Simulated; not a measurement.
# Ba2BiSiRh6, a composed functional: a self-consistent calculation at fixed positions

Program: an electronic-structure code (development build), plane waves with its own PAW datasets. The cell is a known structure type with other elements put in, at an estimated volume. It was generated, and needn't be a real material.

## Input

Lengths are in Å, energies in eV and positions fractional. Keys for the starting density, mixing and convergence are left out.

```yaml
crystal:
  lattice:
    - [3.16264157, 1.82595045, 5.14520157]
    - [-3.16264157, 1.82595045, 5.14520157]
    - [0.0, -3.65190091, 5.14520157]
  atoms:
    - { symbol: Ba, position: [0.2511, 0.2511, 0.2511] }
    - { symbol: Ba, position: [0.7489, 0.7489, 0.7489] }
    - { symbol: Bi, position: [0.0, 0.0, 0.0] }
    - { symbol: Si, position: [0.5, 0.5, 0.5] }
    - { symbol: Rh, position: [0.76354, 0.69998, 0.26791] }
    - { symbol: Rh, position: [0.26791, 0.76354, 0.69998] }
    - { symbol: Rh, position: [0.69998, 0.26791, 0.76354] }
    - { symbol: Rh, position: [0.23646, 0.30002, 0.73209] }
    - { symbol: Rh, position: [0.73209, 0.23646, 0.30002] }
    - { symbol: Rh, position: [0.30002, 0.73209, 0.23646] }
kpoints:
  mp_grid: { grid: [4, 4, 4], shift: [0.0, 0.0, 0.0] }
magnetization:
  spin_polarized: false
scf:
  occupations: { method: fermi_dirac }
  lower_state_search: "off"
hamiltonian:
  pseudopotentials: { kind: paw }
  xc:
    exchange: { pbe: { weight: 1.0, kappa: 0.713, mu: 0.1708 } }
    correlation: pbesol
basis:
  ecutwfc: 420
```

## Result

- Free energy: -63015.2237 eV per cell, -6301.5224 eV per atom (its zero depends on the PAW datasets)
- Energy extrapolated to zero smearing: -63015.1584 eV per cell
- Valence electrons: 141
- k-points at the start of the run: 14
- Spin: not polarised

Electrons near each atom are the smooth valence density's integral over a sphere (radii in Å: Ba 1.40, Bi 1.40, Si 1.40, Rh 1.40). The spheres may overlap, only waves up to 11 Å⁻¹ are summed, and the values aren't ionic charges.

| Atom | Electrons |
|---|---|
| Ba 1 | 7.54 |
| Ba 2 | 7.54 |
| Bi 3 | 13.80 |
| Si 4 | 6.64 |
| Rh 5 | 16.65 |
| Rh 6 | 16.65 |
| Rh 7 | 16.65 |
| Rh 8 | 16.65 |
| Rh 9 | 16.65 |
| Rh 10 | 16.65 |

Long-wave Fourier components of the smooth valence density, as its integral over the cell times exp(-iG·r), in electrons:

| h k l | d, Å | Re | Im |
|---|---|---|---|
| 0 0 1 | 5.162 | -0.78 | 0.00 |
| 1 0 0 | 5.162 | -0.78 | 0.00 |
| 0 1 0 | 5.162 | -0.78 | 0.00 |
| 1 1 1 | 5.145 | -0.78 | 0.00 |
| 1 0 1 | 4.467 | 28.3 | 0.00 |
| 0 1 1 | 4.467 | 28.3 | 0.00 |
| 1 1 0 | 4.467 | 28.3 | 0.00 |
| 0 1 -1 | 3.163 | -5.08 | 0.00 |
| 1 0 -1 | 3.163 | -5.08 | 0.00 |
| 1 -1 0 | 3.163 | -5.08 | 0.00 |
| 1 1 2 | 3.155 | -3.32 | 0.00 |
| 2 1 1 | 3.155 | -3.32 | 0.00 |
| 1 2 1 | 3.155 | -3.32 | 0.00 |
| 1 -1 1 | 2.697 | 8.63 | 0.00 |

This state isn't known to be the ground state.
